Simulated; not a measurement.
# GeBaC6, B3LYP: a self-consistent calculation at fixed positions

Program: an electronic-structure code (development build), plane waves with its own PAW datasets. The cell is a known structure type with other elements put in, at an estimated volume. It was generated, and needn't be a real material.

## Input

Lengths are in Å, energies in eV and positions fractional. Keys for the starting density, mixing and convergence are left out.

```yaml
crystal:
  lattice:
    - [4.493325, 0.0, 0.0]
    - [-0.626907, 4.449378, 0.0]
    - [-0.626907, -0.721425, 4.390499]
  atoms:
    - { symbol: Ge, position: [0.0, 0.0, 0.0] }
    - { symbol: Ba, position: [0.5, 0.5, 0.5] }
    - { symbol: C, position: [0.741, 0.741, 0.086] }
    - { symbol: C, position: [0.086, 0.741, 0.741] }
    - { symbol: C, position: [0.741, 0.086, 0.741] }
    - { symbol: C, position: [0.259, 0.259, 0.914] }
    - { symbol: C, position: [0.259, 0.914, 0.259] }
    - { symbol: C, position: [0.914, 0.259, 0.259] }
kpoints:
  mp_grid: { grid: [3, 3, 3], shift: [0, 0, 0] }
magnetization:
  spin_polarized: false
scf:
  occupations: { method: gaussian, width: 0.0711 }
hamiltonian:
  pseudopotentials: { kind: paw }
  xc: b3lyp
basis:
  ecutwfc: 420
```

## Result

The hybrid ran on the mesh above. Its free energy and density were then corrected to a 4×4×4 mesh, by adding the change that a BLYP run showed between the two meshes.

- Free energy: -11742.6810 eV per cell, -1467.8351 eV per atom (its zero depends on the PAW datasets)
- Valence electrons: 48
- k-points at the start of the run: 6
- Spin: not polarised

Electrons near each atom are the smooth valence density's integral over a sphere (radii in Å: Ge 1.40, Ba 1.40, C 1.06). The spheres may overlap, only waves up to 11 Å⁻¹ are summed, and the values aren't ionic charges.

| Atom | Electrons |
|---|---|
| Ge 1 | 17.43 |
| Ba 2 | 7.69 |
| C 3 | 3.70 |
| C 4 | 3.70 |
| C 5 | 3.70 |
| C 6 | 3.70 |
| C 7 | 3.70 |
| C 8 | 3.70 |

Long-wave Fourier components of the smooth valence density, as its integral over the cell times exp(-iG·r), in electrons:

| h k l | d, Å | Re | Im |
|---|---|---|---|
| 0 0 1 | 4.391 | 10.0 | 0.00 |
| 1 0 0 | 4.391 | 10.0 | 0.00 |
| 0 1 0 | 4.391 | 10.0 | 0.00 |
| 1 0 -1 | 3.392 | 13.9 | 0.00 |
| 0 1 -1 | 3.392 | 13.9 | 0.00 |
| 1 -1 0 | 3.392 | 13.9 | 0.00 |
| 0 1 1 | 2.880 | 12.3 | 0.00 |
| 1 0 1 | 2.880 | 12.3 | 0.00 |
| 1 1 0 | 2.880 | 12.3 | 0.00 |
| 1 1 -1 | 2.684 | 10.1 | 0.00 |
| 1 -1 1 | 2.684 | 10.1 | 0.00 |
| 1 -1 -1 | 2.684 | 10.1 | 0.00 |
| 1 1 1 | 2.203 | -1.35 | 0.00 |
| 0 0 2 | 2.195 | 5.08 | 0.00 |

This state isn't known to be the ground state.
